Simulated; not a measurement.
# Pd5H5, r2SCAN: a self-consistent calculation at fixed positions

Program: an electronic-structure code (development build), plane waves with its own PAW datasets. The cell is a slab in vacuum. It was generated, and needn't be a real material.

## Input

Lengths are in Å, energies in eV and positions fractional. Keys for the starting density, mixing and convergence are left out.

```yaml
crystal:
  lattice:
    - [2.952439, 0.0, 0.0]
    - [1.642261, 2.444998, 0.0]
    - [0.0, 0.0, 26.9694008]
  atoms:
    - { symbol: Pd, position: [0.057976, 0.075596, 0.315172] }
    - { symbol: Pd, position: [0.582253, 0.334592, 0.38502049] }
    - { symbol: Pd, position: [0.78715, 0.76056, 0.47534272] }
    - { symbol: Pd, position: [0.132714, 0.161331, 0.56421934] }
    - { symbol: Pd, position: [0.56566, 0.443296, 0.64844497] }
    - { symbol: H, position: [0.774666, 0.735921, 0.34557882] }
    - { symbol: H, position: [0.183344, 0.16268, 0.42173177] }
    - { symbol: H, position: [0.546293, 0.392413, 0.51605131] }
    - { symbol: H, position: [0.821379, 0.793104, 0.60670367] }
    - { symbol: H, position: [0.326669, 0.043131, 0.684828] }
kpoints:
  mp_grid: { grid: [7, 7, 1], shift: [0.5, 0.5, 0.0] }
magnetization:
  spin_polarized: false
scf:
  occupations: { method: fermi_dirac }
  lower_state_search: "off"
hamiltonian:
  pseudopotentials: { kind: paw }
  xc: r2scan
efield:
  axis: 3
  dipole_correction: true
basis:
  ecutwfc: 500
```

## Result

- Free energy: -35006.2611 eV per cell, -3500.6261 eV per atom (its zero depends on the PAW datasets)
- Energy extrapolated to zero smearing: -35006.2144 eV per cell
- Valence electrons: 95
- k-points at the start of the run: 25
- Spin: not polarised

Electrons near each atom are the smooth valence density's integral over a sphere (radii in Å: Pd 1.40, H 0.66). The spheres may overlap, only waves up to 11 Å⁻¹ are summed, and the values aren't ionic charges.

| Atom | Electrons |
|---|---|
| Pd 1 | 17.74 |
| Pd 2 | 17.91 |
| Pd 3 | 17.42 |
| Pd 4 | 17.47 |
| Pd 5 | 17.45 |
| H 6 | 0.72 |
| H 7 | 0.65 |
| H 8 | 0.62 |
| H 9 | 0.64 |
| H 10 | 0.61 |

Long-wave Fourier components of the smooth valence density, as the integral over the cell of the density times exp(-iG·r), in electrons:

| h k l | d, Å | Re | Im |
|---|---|---|---|
| 0 0 1 | 26.969 | -68.9 | -9.26 |
| 0 0 2 | 13.485 | 14.7 | 5.99 |
| 0 0 3 | 8.990 | 21.6 | 5.32 |
| 0 0 4 | 6.742 | -19.0 | -9.64 |
| 0 0 5 | 5.394 | -3.76 | 1.99 |
| 0 0 6 | 4.495 | 15.8 | 6.44 |
| 0 0 7 | 3.853 | -7.86 | -4.53 |
| 0 0 8 | 3.371 | -5.38 | -2.81 |
| 0 0 9 | 2.997 | 8.95 | 0.47 |
| 0 0 10 | 2.697 | -3.88 | 16.8 |
| 1 1 0 | 2.602 | 12.2 | -10.2 |
| 1 1 1 | 2.590 | -1.52 | 2.20 |
| 1 1 -1 | 2.590 | -3.82 | 9.19 |
| 1 1 2 | 2.555 | -24.4 | 5.17 |

This state isn't known to be the ground state.
